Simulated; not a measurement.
# Bi2Ba2Ag2, r2SCAN: a self-consistent calculation at fixed positions

Program: an electronic-structure code (development build), plane waves with its own PAW datasets. The cell matches entry 1509219 of the Crystallography Open Database, at 1.044 times its volume per atom.

## Input

Lengths are in Å, energies in eV and positions fractional. Keys for the starting density, mixing and convergence are left out.

```yaml
crystal:
  lattice:
    - [2.512234, 4.351313, 0.0]
    - [-2.512234, 4.351313, 0.0]
    - [0.0, 0.0, 9.27797]
  atoms:
    - { symbol: Bi, position: [0.3333, 0.3334, 0.75] }
    - { symbol: Bi, position: [0.6666, 0.6667, 0.25] }
    - { symbol: Ba, position: [0.3333, 0.3334, 0.25] }
    - { symbol: Ba, position: [0.6666, 0.6667, 0.75] }
    - { symbol: Ag, position: [0.0, 0.0, 0.0] }
    - { symbol: Ag, position: [0.0, 0.0, 0.5] }
kpoints:
  mp_grid: { grid: [4, 4, 2], shift: [0.0, 0.0, 0.5] }
magnetization:
  spin_polarized: false
scf:
  occupations: { method: gaussian, width: 0.2039 }
  lower_state_search: "off"
hamiltonian:
  pseudopotentials: { kind: paw }
  xc: r2scan
basis:
  ecutwfc: 500
```

## Result

- Free energy: -51956.7241 eV per cell, -8659.4540 eV per atom (its zero depends on the PAW datasets)
- Energy extrapolated to zero smearing: -51956.6860 eV per cell
- Valence electrons: 88
- k-points at the start of the run: 7
- Spin: not polarised

Electrons near each atom are the smooth valence density's integral over a sphere (radii in Å: Bi 1.40, Ba 1.40, Ag 1.40). The spheres may overlap, only waves up to 11 Å⁻¹ are summed, and the values aren't ionic charges.

| Atom | Electrons |
|---|---|
| Bi 1 | 13.07 |
| Bi 2 | 13.07 |
| Ba 3 | 7.56 |
| Ba 4 | 7.56 |
| Ag 5 | 17.87 |
| Ag 6 | 17.87 |

Long-wave Fourier components of the smooth valence density, as its integral over the cell times exp(-iG·r), in electrons:

| h k l | d, Å | Re | Im |
|---|---|---|---|
| 0 0 2 | 4.639 | -3.15 | 0.00 |
| 0 1 0 | 4.351 | 14.5 | 0.01 |
| 1 0 0 | 4.351 | 14.5 | -0.01 |
| 1 1 0 | 4.351 | 14.5 | 0.00 |
| 0 1 1 | 3.940 | 8.80 | 0.00 |
| 0 1 -1 | 3.940 | -8.80 | 0.00 |
| 1 0 1 | 3.940 | 8.80 | 0.00 |
| 1 0 -1 | 3.940 | -8.80 | 0.00 |
| 1 1 1 | 3.940 | -8.80 | 0.00 |
| 1 1 -1 | 3.940 | 8.80 | 0.00 |
| 0 1 2 | 3.174 | 38.5 | 0.00 |
| 0 1 -2 | 3.174 | 38.5 | 0.00 |
| 1 0 2 | 3.174 | 38.5 | 0.00 |
| 1 0 -2 | 3.174 | 38.5 | 0.00 |

This state isn't known to be the ground state.
